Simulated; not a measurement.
# Y8Sb6, r2SCAN: a self-consistent calculation at fixed positions

Program: an electronic-structure code (development build), plane waves with its own PAW datasets. The cell is strained, with displaced atoms. It was generated, and needn't be a real material.

## Input

Lengths are in Å, energies in eV and positions fractional. Keys for the starting density, mixing and convergence are left out.

```yaml
crystal:
  lattice:
    - [-4.545032, 4.563813, 4.567639]
    - [4.543691, -4.542047, 4.544532]
    - [4.611974, 4.608989, -4.545873]
  atoms:
    - { symbol: "Y", position: [0.141957, 0.142877, 0.144576] }
    - { symbol: "Y", position: [0.857082, 0.495713, 0.991263] }
    - { symbol: "Y", position: [0.507814, 0.00637, 0.343698] }
    - { symbol: "Y", position: [0.989657, 0.845995, 0.491078] }
    - { symbol: "Y", position: [0.353933, 0.504047, 0.002763] }
    - { symbol: "Y", position: [0.66407, 0.657705, 0.661412] }
    - { symbol: "Y", position: [0.003862, 0.354393, 0.499018] }
    - { symbol: "Y", position: [0.49646, 0.999308, 0.8428] }
    - { symbol: Sb, position: [0.252733, 0.624676, 0.371012] }
    - { symbol: Sb, position: [0.367311, 0.241248, 0.623288] }
    - { symbol: Sb, position: [0.742168, 0.877309, 0.113406] }
    - { symbol: Sb, position: [0.11724, 0.738519, 0.863014] }
    - { symbol: Sb, position: [0.624509, 0.376983, 0.245749] }
    - { symbol: Sb, position: [0.88874, 0.130567, 0.75369] }
kpoints:
  mp_grid: { grid: [3, 3, 3], shift: [0.0, 0.0, 0.5] }
magnetization:
  spin_polarized: false
scf:
  occupations: { method: fermi_dirac }
  lower_state_search: "off"
hamiltonian:
  pseudopotentials: { kind: paw }
  xc: r2scan
basis:
  ecutwfc: 500
```

## Result

- Free energy: -69889.1580 eV per cell, -4992.0827 eV per atom (its zero depends on the PAW datasets)
- Energy extrapolated to zero smearing: -69888.9419 eV per cell
- Valence electrons: 178
- k-points at the start of the run: 14
- Spin: not polarised

Electrons near each atom are the smooth valence density's integral over a sphere (radii in Å: Y 1.40, Sb 1.40). The spheres may overlap, only waves up to 11 Å⁻¹ are summed, and the values aren't ionic charges.

| Atom | Electrons |
|---|---|
| Y 1 | 8.87 |
| Y 2 | 8.88 |
| Y 3 | 8.86 |
| Y 4 | 8.87 |
| Y 5 | 8.88 |
| Y 6 | 8.87 |
| Y 7 | 8.88 |
| Y 8 | 8.87 |
| Sb 9 | 13.31 |
| Sb 10 | 13.31 |
| Sb 11 | 13.35 |
| Sb 12 | 13.35 |
| Sb 13 | 13.32 |
| Sb 14 | 13.34 |

Long-wave Fourier components of the smooth valence density, as the integral over the cell of the density times exp(-iG·r), in electrons:

| h k l | d, Å | Re | Im |
|---|---|---|---|
| 0 0 1 | 6.527 | 1.46 | 1.41 |
| 1 0 0 | 6.480 | 1.94 | 0.37 |
| 1 0 -1 | 6.459 | -0.92 | -1.20 |
| 0 1 0 | 6.457 | -0.28 | 0.06 |
| 0 1 -1 | 6.449 | 0.30 | 0.06 |
| 1 -1 0 | 6.433 | -0.08 | 1.11 |
| 1 -1 1 | 4.586 | 1.16 | 2.16 |
| 1 -1 -1 | 4.577 | -0.90 | 1.32 |
| 1 1 -1 | 4.556 | -0.38 | 2.49 |
| 1 0 1 | 3.763 | 3.29 | 20.7 |
| 0 1 1 | 3.757 | 2.89 | 16.8 |
| 0 1 -2 | 3.752 | 5.70 | 17.4 |
| 1 0 -2 | 3.751 | -2.74 | -16.7 |
| 1 1 0 | 3.741 | 1.35 | 16.6 |

This state isn't known to be the ground state.
